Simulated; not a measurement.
# Cr2F4, PBE +U: a self-consistent calculation at fixed positions

Program: an electronic-structure code (development build), plane waves with its own PAW datasets. The cell is a known structure type with other elements put in, at an estimated volume. It was generated, and needn't be a real material.

## Input

Lengths are in Å, energies in eV and positions fractional. Keys for the starting density, mixing and convergence are left out.

```yaml
crystal:
  lattice:
    - [4.96425552, 0.0, 0.0]
    - [0.0, 4.96425552, 0.0]
    - [0.0, 0.0, 3.26326169]
  atoms:
    - { symbol: Cr, position: [0.0, 0.0, 0.0], spin: 4.0 }
    - { symbol: Cr, position: [0.5, 0.5, 0.5], spin: 4.0 }
    - { symbol: F, position: [0.304, 0.304, 0.0] }
    - { symbol: F, position: [0.696, 0.696, 0.0] }
    - { symbol: F, position: [0.804, 0.196, 0.5] }
    - { symbol: F, position: [0.196, 0.804, 0.5] }
kpoints:
  mp_grid: { grid: [4, 4, 6], shift: [0.5, 0.5, 0.5] }
magnetization:
  spin_polarized: true
scf:
  occupations: { method: fermi_dirac, width: 0.0275 }
hamiltonian:
  pseudopotentials: { kind: paw }
  xc: pbe
  hubbard:
    projectors: all-electron-ortho-atomic
    sites: [{ species: Cr, l: d, u_eff: 6.9 }]
basis:
  ecutwfc: 420
```

## Result

- Free energy: -9987.3589 eV per cell, -1664.5598 eV per atom (its zero depends on the PAW datasets)
- Energy extrapolated to zero smearing: -9987.3589 eV per cell
- Valence electrons: 56
- k-points at the start of the run: 9
- Spin: collinear
- Total spin moment of the cell: about 8.0 μB

Electrons near each atom are the smooth valence density's integral over a sphere (radii in Å: Cr 1.40, F 0.96). The spheres may overlap, only waves up to 11 Å⁻¹ are summed, and the values aren't ionic charges. The spin moments are the program's own, from other spheres that don't overlap.

| Atom | Electrons | Spin moment, μB |
|---|---|---|
| Cr 1 | 12.99 | 3.29 |
| Cr 2 | 12.99 | 3.29 |
| F 3 | 6.75 | 0.02 |
| F 4 | 6.75 | 0.02 |
| F 5 | 6.75 | 0.02 |
| F 6 | 6.75 | 0.02 |

Long-wave Fourier components of the smooth valence density, as the integral over the cell of the density times exp(-iG·r), in electrons:

| h k l | d, Å | Re | Im |
|---|---|---|---|
| 1 1 0 | 3.510 | 22.8 | 0.00 |
| 1 -1 0 | 3.510 | 22.8 | 0.00 |
| 0 1 1 | 2.727 | 10.6 | 0.00 |
| 0 1 -1 | 2.727 | 10.6 | 0.00 |
| 1 0 1 | 2.727 | 10.6 | 0.00 |
| 1 0 -1 | 2.727 | 10.6 | 0.00 |
| 0 2 0 | 2.482 | 1.28 | 0.00 |
| 2 0 0 | 2.482 | 1.28 | 0.00 |
| 1 1 1 | 2.390 | -16.8 | 0.00 |
| 1 1 -1 | 2.390 | -16.8 | 0.00 |
| 1 -1 1 | 2.390 | 16.8 | 0.00 |
| 1 -1 -1 | 2.390 | 16.8 | 0.00 |
| 1 2 0 | 2.220 | 10.7 | 0.00 |
| 1 -2 0 | 2.220 | -10.7 | 0.00 |

This state isn't known to be the ground state.
